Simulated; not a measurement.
# Au2Bi4, HSE06: a self-consistent calculation at fixed positions

Program: an electronic-structure code (development build), plane waves with its own PAW datasets. The cell is a known structure type with other elements put in, at an estimated volume, with no exact symmetry. It was generated, and needn't be a real material.

## Input

Lengths are in Å, energies in eV and positions fractional. Keys for the starting density, mixing and convergence are left out.

```yaml
crystal:
  lattice:
    - [-0.01269658, -0.0398376, 5.7595181]
    - [3.77580276, -3.77748055, 2.89733534]
    - [3.75067489, 3.7396561, -2.91377893]
  atoms:
    - { symbol: Au, position: [0.235163, 0.042427, 0.002741] }
    - { symbol: Au, position: [0.805415, 0.99056, 0.04421] }
    - { symbol: Bi, position: [0.634258, 0.508944, 0.819301] }
    - { symbol: Bi, position: [0.183136, 0.165686, 0.498917] }
    - { symbol: Bi, position: [0.341836, 0.510174, 0.211689] }
    - { symbol: Bi, position: [0.812159, 0.821939, 0.503011] }
kpoints:
  mp_grid: { grid: [3, 2, 2], shift: [0, 0, 0] }
magnetization:
  spin_polarized: false
scf:
  occupations: { method: fermi_dirac }
hamiltonian:
  pseudopotentials: { kind: paw }
  xc: hse06
basis:
  ecutwfc: 420
```

## Result

The hybrid ran on the mesh above. Its free energy and density were then corrected to a 4×4×4 mesh, by adding the change that a PBE run showed between the two meshes.

- Free energy: -75905.2684 eV per cell, -12650.8781 eV per atom (its zero depends on the PAW datasets)
- Valence electrons: 98
- k-points at the start of the run: 8
- Spin: not polarised

Electrons near each atom are the smooth valence density's integral over a sphere (radii in Å: Au 1.40, Bi 1.40). The spheres may overlap, only waves up to 11 Å⁻¹ are summed, and the values aren't ionic charges.

| Atom | Electrons |
|---|---|
| Au 1 | 17.81 |
| Au 2 | 17.82 |
| Bi 3 | 12.69 |
| Bi 4 | 12.73 |
| Bi 5 | 12.71 |
| Bi 6 | 12.70 |

Long-wave Fourier components of the smooth valence density, as its integral over the cell times exp(-iG·r), in electrons:

| h k l | d, Å | Re | Im |
|---|---|---|---|
| 0 1 0 | 5.331 | 19.2 | -1.44 |
| 0 0 1 | 5.277 | 15.7 | -5.30 |
| 1 1 -1 | 4.593 | -0.19 | -0.33 |
| 1 0 -1 | 4.584 | 6.24 | 1.94 |
| 1 1 0 | 4.564 | 1.40 | -0.94 |
| 1 0 0 | 4.532 | 2.00 | -1.72 |
| 0 1 1 | 3.763 | 11.2 | -6.19 |
| 0 1 -1 | 3.738 | 11.1 | 0.53 |
| 1 2 -1 | 2.917 | 17.8 | 2.88 |
| 1 2 0 | 2.915 | -26.5 | -0.15 |
| 1 -1 -1 | 2.909 | -17.6 | -0.95 |
| 1 0 -2 | 2.907 | 18.9 | 3.90 |
| 1 1 -2 | 2.904 | -28.7 | -3.99 |
| 1 -1 0 | 2.890 | 32.6 | 0.65 |

This state isn't known to be the ground state.
